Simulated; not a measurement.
# YS2Pb3, r2SCAN: a self-consistent calculation at fixed positions

Program: an electronic-structure code (development build), plane waves with its own PAW datasets. The cell is a known structure type with other elements put in, at an estimated volume, with no exact symmetry. It was generated, and needn't be a real material.

## Input

Lengths are in Å, energies in eV and positions fractional. Keys for the starting density, mixing and convergence are left out.

```yaml
crystal:
  lattice:
    - [7.18217546, 0.29210959, 0.09277082]
    - [-3.33811218, 5.79005601, -0.18343779]
    - [0.05125188, -0.08742797, 3.89158383]
  atoms:
    - { symbol: "Y", position: [0.007535, 0.978791, 0.968111] }
    - { symbol: S, position: [0.330939, 0.667843, 0.027831] }
    - { symbol: S, position: [0.661086, 0.320543, 0.932947] }
    - { symbol: Pb, position: [0.477485, 0.979225, 0.46276] }
    - { symbol: Pb, position: [0.474617, 0.505028, 0.565903] }
    - { symbol: Pb, position: [0.990294, 0.504943, 0.445106] }
kpoints:
  mp_grid: { grid: [3, 3, 5], shift: [0.0, 0.0, 0.0] }
magnetization:
  spin_polarized: false
scf:
  occupations: { method: methfessel_paxton, width: 0.0435 }
  lower_state_search: "off"
hamiltonian:
  pseudopotentials: { kind: paw }
  xc: r2scan
basis:
  ecutwfc: 500
```

## Result

- Free energy: -41433.6091 eV per cell, -6905.6015 eV per atom (its zero depends on the PAW datasets)
- Energy extrapolated to zero smearing: -41433.6091 eV per cell
- Valence electrons: 65
- k-points at the start of the run: 23
- Spin: not polarised

Electrons near each atom are the smooth valence density's integral over a sphere (radii in Å: Y 1.40, S 1.32, Pb 1.40). The spheres may overlap, only waves up to 11 Å⁻¹ are summed, and the values aren't ionic charges.

| Atom | Electrons |
|---|---|
| Y 1 | 8.60 |
| S 2 | 5.56 |
| S 3 | 5.36 |
| Pb 4 | 12.10 |
| Pb 5 | 12.09 |
| Pb 6 | 12.00 |

Long-wave Fourier components of the smooth valence density, as its integral over the cell times exp(-iG·r), in electrons:

| h k l | d, Å | Re | Im |
|---|---|---|---|
| 1 0 0 | 6.368 | -7.91 | -3.35 |
| 0 1 0 | 5.916 | -7.71 | 3.17 |
| 1 -1 0 | 5.910 | -8.49 | -0.51 |
| 0 0 1 | 3.887 | -13.4 | 0.56 |
| 1 1 0 | 3.584 | 4.35 | -0.57 |
| 2 -1 0 | 3.580 | 4.50 | -4.36 |
| 1 -2 0 | 3.338 | 3.50 | -1.95 |
| 0 1 -1 | 3.321 | 8.28 | 0.87 |
| 1 -1 1 | 3.321 | 11.4 | 7.18 |
| 1 0 1 | 3.319 | 8.96 | -2.12 |
| 1 0 -1 | 3.317 | 11.1 | 4.78 |
| 2 0 0 | 3.184 | 25.7 | 4.91 |
| 0 1 1 | 3.181 | 11.2 | -2.16 |
| 1 -1 -1 | 3.179 | 9.30 | -9.59 |

This state isn't known to be the ground state.
